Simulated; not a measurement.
# CH3, r2SCAN: a self-consistent calculation at fixed positions

Program: an electronic-structure code (development build), plane waves with its own PAW datasets. The system is an isolated atom, molecule or cluster in a periodic box.

## Input

Lengths are in Å, energies in eV and positions fractional. Keys for the starting density, mixing and convergence are left out.

```yaml
crystal:
  lattice:
    - [8.02076, 0.0, 0.0]
    - [0.0, 8.956733, 0.0]
    - [0.0, 0.0, 9.369525]
  atoms:
    - { symbol: C, position: [0.534897699, 0.532530788, 0.497883878], spin: 1.0 }
    - { symbol: H, position: [0.465102301, 0.586735417, 0.409282132] }
    - { symbol: H, position: [0.481656251, 0.561174295, 0.590717868] }
    - { symbol: H, position: [0.529989494, 0.413264583, 0.490943985] }
kpoints:
  mp_grid: { grid: [1, 1, 1], shift: [0.0, 0.0, 0.0] }
magnetization:
  spin_polarized: true
scf:
  occupations: { method: gaussian, width: 0.0751 }
hamiltonian:
  pseudopotentials: { kind: paw }
  xc: r2scan
basis:
  ecutwfc: 500
```

## Result

- Free energy: -297.9119 eV per cell, -74.4780 eV per atom (its zero depends on the PAW datasets)
- Energy extrapolated to zero smearing: -297.9119 eV per cell
- Valence electrons: 7
- k-points at the start of the run: 1
- Spin: collinear
- Total spin moment of the cell: about 1.0 μB

Electrons near each atom are the smooth valence density's integral over a sphere (radii in Å: C 1.06, H 0.66). The spheres may overlap, only waves up to 11 Å⁻¹ are summed, and the values aren't ionic charges. The spin moments are the program's own, from other spheres that don't overlap.

| Atom | Electrons | Spin moment, μB |
|---|---|---|
| C 1 | 4.28 | 0.15 |
| H 2 | 0.84 | 0.00 |
| H 3 | 1.00 | 0.00 |
| H 4 | 0.90 | 0.00 |

Long-wave Fourier components of the smooth valence density, as its integral over the cell times exp(-iG·r), in electrons:

| h k l | d, Å | Re | Im |
|---|---|---|---|
| 0 0 1 | 9.370 | -6.36 | -0.11 |
| 0 1 0 | 8.957 | -6.20 | 1.14 |
| 1 0 0 | 8.021 | -6.36 | 0.74 |
| 0 1 1 | 6.474 | 5.69 | -0.90 |
| 0 1 -1 | 6.474 | 5.60 | -1.03 |
| 1 0 1 | 6.093 | 5.76 | -0.63 |
| 1 0 -1 | 6.093 | 5.80 | -0.82 |
| 1 1 0 | 5.975 | 5.68 | -1.71 |
| 1 -1 0 | 5.975 | 5.61 | 0.35 |
| 1 1 1 | 5.038 | -5.19 | 1.46 |
| 1 1 -1 | 5.038 | -5.14 | 1.61 |
| 1 -1 1 | 5.038 | -5.06 | -0.23 |
| 1 -1 -1 | 5.038 | -5.17 | -0.19 |
| 0 0 2 | 4.685 | 4.77 | 0.18 |

This state isn't known to be the ground state.
